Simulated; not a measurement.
# Fe2, r2SCAN +U: a self-consistent calculation at fixed positions

Program: an electronic-structure code (development build), plane waves with its own PAW datasets. The cell is a known structure type with other elements put in, at an estimated volume. It was generated, and needn't be a real material.

## Input

Lengths are in Å, energies in eV and positions fractional. Keys for the starting density, mixing and convergence are left out.

```yaml
crystal:
  lattice:
    - [1.341781, 2.32403, 0.0]
    - [-1.341781, 2.32403, 0.0]
    - [0.0, 0.0, 4.240689]
  atoms:
    - { symbol: Fe, position: [0.3333, 0.3334, 0.25], spin: 4.0 }
    - { symbol: Fe, position: [0.6666, 0.6667, 0.75], spin: -4.0 }
kpoints:
  mp_grid: { grid: [8, 8, 4], shift: [0.0, 0.0, 0.5] }
magnetization:
  spin_polarized: true
scf:
  occupations: { method: fermi_dirac, width: 0.0144 }
hamiltonian:
  pseudopotentials: { kind: paw }
  xc: r2scan
  hubbard:
    projectors: all-electron-ortho-atomic
    sites: [{ species: Fe, l: d, u_eff: 5.83 }]
basis:
  ecutwfc: 500
```

## Result

- Free energy: -8966.4801 eV per cell, -4483.2401 eV per atom (its zero depends on the PAW datasets)
- Energy extrapolated to zero smearing: -8966.4798 eV per cell
- Valence electrons: 32
- k-points at the start of the run: 128 (the crystal's symmetry wasn't imposed)
- Spin: collinear
- Total spin moment of the cell: about 0.0 μB

Electrons near each atom are the smooth valence density's integral over a sphere (radii in Å: Fe 1.40). The spheres may overlap, only waves up to 11 Å⁻¹ are summed, and the values aren't ionic charges. The spin moments are the program's own, from other spheres that don't overlap.

| Atom | Electrons | Spin moment, μB |
|---|---|---|
| Fe 1 | 15.65 | 2.82 |
| Fe 2 | 15.65 | -2.82 |

Long-wave Fourier components of the smooth valence density, as its integral over the cell times exp(-iG·r), in electrons:

| h k l | d, Å | Re | Im |
|---|---|---|---|
| 0 1 0 | 2.324 | -9.64 | 0.00 |
| 1 0 0 | 2.324 | -9.64 | 0.00 |
| 1 1 0 | 2.324 | -9.69 | 0.00 |
| 0 0 2 | 2.120 | -17.9 | 0.00 |
| 0 1 1 | 2.038 | -15.0 | 0.00 |
| 0 1 -1 | 2.038 | 14.9 | -0.01 |
| 1 0 1 | 2.038 | -14.9 | -0.01 |
| 1 0 -1 | 2.038 | 15.0 | 0.00 |
| 1 1 1 | 2.038 | 14.9 | 0.00 |
| 1 1 -1 | 2.038 | -14.9 | 0.00 |
| 0 1 2 | 1.566 | 6.40 | 0.00 |
| 0 1 -2 | 1.566 | 6.47 | 0.00 |
| 1 0 2 | 1.566 | 6.47 | 0.00 |
| 1 0 -2 | 1.566 | 6.40 | 0.00 |

This state isn't known to be the ground state.
